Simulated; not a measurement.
# Mn4Se6, PBEsol with on-site exact exchange: a self-consistent calculation at fixed positions

Program: an electronic-structure code (development build), plane waves with its own PAW datasets. The cell is a known structure type with other elements put in, at an estimated volume. It was generated, and needn't be a real material.

## Input

Lengths are in Å, energies in eV and positions fractional. Keys for the starting density, mixing and convergence are left out.

```yaml
crystal:
  lattice:
    - [0.0, 6.37592038, 0.0]
    - [3.68114104, 0.0, 0.0]
    - [0.0, -2.12530679, 8.76487338]
  atoms:
    - { symbol: Mn, position: [0.3988, 0.0, 0.1964] }
    - { symbol: Mn, position: [0.8988, 0.5, 0.1964] }
    - { symbol: Mn, position: [0.1012, 0.5, 0.8036] }
    - { symbol: Mn, position: [0.6012, 0.0, 0.8036] }
    - { symbol: Se, position: [0.2872, 0.5, 0.3616] }
    - { symbol: Se, position: [0.7872, 0.0, 0.3616] }
    - { symbol: Se, position: [0.2128, 0.0, 0.6384] }
    - { symbol: Se, position: [0.7128, 0.5, 0.6384] }
    - { symbol: Se, position: [0.0, 0.0, 0.0] }
    - { symbol: Se, position: [0.5, 0.5, 0.0] }
kpoints:
  mp_grid: { grid: [3, 5, 2], shift: [0.0, 0.5, 0.5] }
magnetization:
  spin_polarized: true
scf:
  occupations: { method: fermi_dirac, width: 0.1385 }
hamiltonian:
  pseudopotentials: { kind: paw }
  xc: pbesol
  hubbard:
    projectors: all-electron-ortho-atomic
    sites: [{ species: Mn, l: d, exx: { coeff: 0.31 } }]
basis:
  ecutwfc: 420
```

## Result

- Free energy: -47996.8971 eV per cell, -4799.6897 eV per atom (its zero depends on the PAW datasets)
- Energy extrapolated to zero smearing: -47996.7812 eV per cell
- Valence electrons: 156
- k-points at the start of the run: 15 (the crystal's symmetry wasn't imposed)
- Spin: collinear
- Total spin moment of the cell: about -16.0 μB

Electrons near each atom are the smooth valence density's integral over a sphere (radii in Å: Mn 1.40, Se 1.40). The spheres may overlap, only waves up to 11 Å⁻¹ are summed, and the values aren't ionic charges. The spin moments are the program's own, from other spheres that don't overlap.

| Atom | Electrons | Spin moment, μB |
|---|---|---|
| Mn 1 | 13.98 | -4.28 |
| Mn 2 | 13.98 | -4.28 |
| Mn 3 | 13.98 | -4.28 |
| Mn 4 | 13.98 | -4.28 |
| Se 5 | 15.00 | 0.34 |
| Se 6 | 15.00 | 0.34 |
| Se 7 | 15.00 | 0.34 |
| Se 8 | 15.00 | 0.34 |
| Se 9 | 15.11 | 0.17 |
| Se 10 | 15.11 | 0.17 |

Long-wave Fourier components of the smooth valence density, as its integral over the cell times exp(-iG·r), in electrons:

| h k l | d, Å | Re | Im |
|---|---|---|---|
| 0 0 1 | 8.765 | 9.84 | 0.00 |
| 0 0 2 | 4.382 | -20.8 | 0.00 |
| 1 1 0 | 3.165 | -1.10 | 0.00 |
| 1 -1 0 | 3.165 | -1.10 | 0.00 |
| 2 0 -1 | 3.165 | -1.10 | 0.00 |
| 1 1 -1 | 3.098 | -5.10 | 0.00 |
| 1 -1 -1 | 3.098 | -5.10 | 0.00 |
| 2 0 0 | 3.098 | -5.10 | 0.00 |
| 0 0 3 | 2.922 | 24.3 | 0.00 |
| 1 1 1 | 2.868 | 13.4 | 0.00 |
| 1 -1 1 | 2.868 | 13.4 | 0.00 |
| 2 0 -2 | 2.868 | 13.4 | 0.00 |
| 1 1 -2 | 2.726 | 96.3 | 0.00 |
| 1 -1 -2 | 2.726 | 96.3 | 0.00 |

This state isn't known to be the ground state.
